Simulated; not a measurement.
# CdPC2O6, PBE: a self-consistent calculation at fixed positions

Program: an electronic-structure code (development build), plane waves with its own PAW datasets. The cell is a known structure type with other elements put in, at an estimated volume. It was generated, and needn't be a real material.

## Input

Lengths are in Å, energies in eV and positions fractional. Keys for the starting density, mixing and convergence are left out.

```yaml
crystal:
  lattice:
    - [2.394372, 4.14717, 0.0]
    - [-2.394372, 4.14717, 0.0]
    - [0.0, -2.76478, 5.226487]
  atoms:
    - { symbol: Cd, position: [0.0, 0.0, 0.0] }
    - { symbol: P, position: [0.5, 0.5, 0.5] }
    - { symbol: C, position: [0.2435, 0.2435, 0.7305] }
    - { symbol: C, position: [0.7565, 0.7565, 0.2695] }
    - { symbol: O, position: [0.7618, 0.7662, 0.8367] }
    - { symbol: O, position: [0.3087, 0.7618, 0.8367] }
    - { symbol: O, position: [0.7662, 0.3087, 0.8367] }
    - { symbol: O, position: [0.2382, 0.2338, 0.1633] }
    - { symbol: O, position: [0.6913, 0.2382, 0.1633] }
    - { symbol: O, position: [0.2338, 0.6913, 0.1633] }
kpoints:
  mp_grid: { grid: [5, 5, 4], shift: [0.0, 0.0, 0.0] }
magnetization:
  spin_polarized: false
scf:
  occupations: { method: tetrahedron }
  lower_state_search: "off"
hamiltonian:
  pseudopotentials: { kind: paw }
  xc: pbe
basis:
  ecutwfc: 420
```

## Result

- Free energy: -12875.2841 eV per cell, -1287.5284 eV per atom (its zero depends on the PAW datasets)
- Valence electrons: 69
- k-points at the start of the run: 51
- Spin: not polarised

Electrons near each atom are the smooth valence density's integral over a sphere (radii in Å: Cd 1.40, P 1.39, C 1.06, O 0.95). The spheres may overlap, only waves up to 11 Å⁻¹ are summed, and the values aren't ionic charges.

| Atom | Electrons |
|---|---|
| Cd 1 | 22.70 |
| P 2 | 4.07 |
| C 3 | 2.80 |
| C 4 | 2.80 |
| O 5 | 5.67 |
| O 6 | 5.66 |
| O 7 | 5.66 |
| O 8 | 5.67 |
| O 9 | 5.66 |
| O 10 | 5.66 |

Long-wave Fourier components of the smooth valence density, as its integral over the cell times exp(-iG·r), in electrons:

| h k l | d, Å | Re | Im |
|---|---|---|---|
| 0 0 1 | 5.226 | 29.9 | 0.00 |
| 0 1 0 | 4.009 | 11.3 | 0.00 |
| 1 0 0 | 4.009 | 11.3 | 0.00 |
| 1 1 -1 | 4.009 | 11.3 | 0.00 |
| 1 1 0 | 3.666 | 19.9 | 0.00 |
| 0 1 -1 | 3.666 | 19.9 | 0.00 |
| 1 0 -1 | 3.666 | 19.9 | 0.00 |
| 1 1 -2 | 2.849 | 9.24 | 0.00 |
| 0 1 1 | 2.849 | 9.24 | 0.00 |
| 1 0 1 | 2.849 | 9.24 | 0.00 |
| 0 0 2 | 2.613 | -1.26 | 0.00 |
| 1 1 1 | 2.501 | 19.0 | 0.00 |
| 0 1 -2 | 2.501 | 19.0 | 0.00 |
| 1 0 -2 | 2.501 | 19.0 | 0.00 |

This state isn't known to be the ground state.
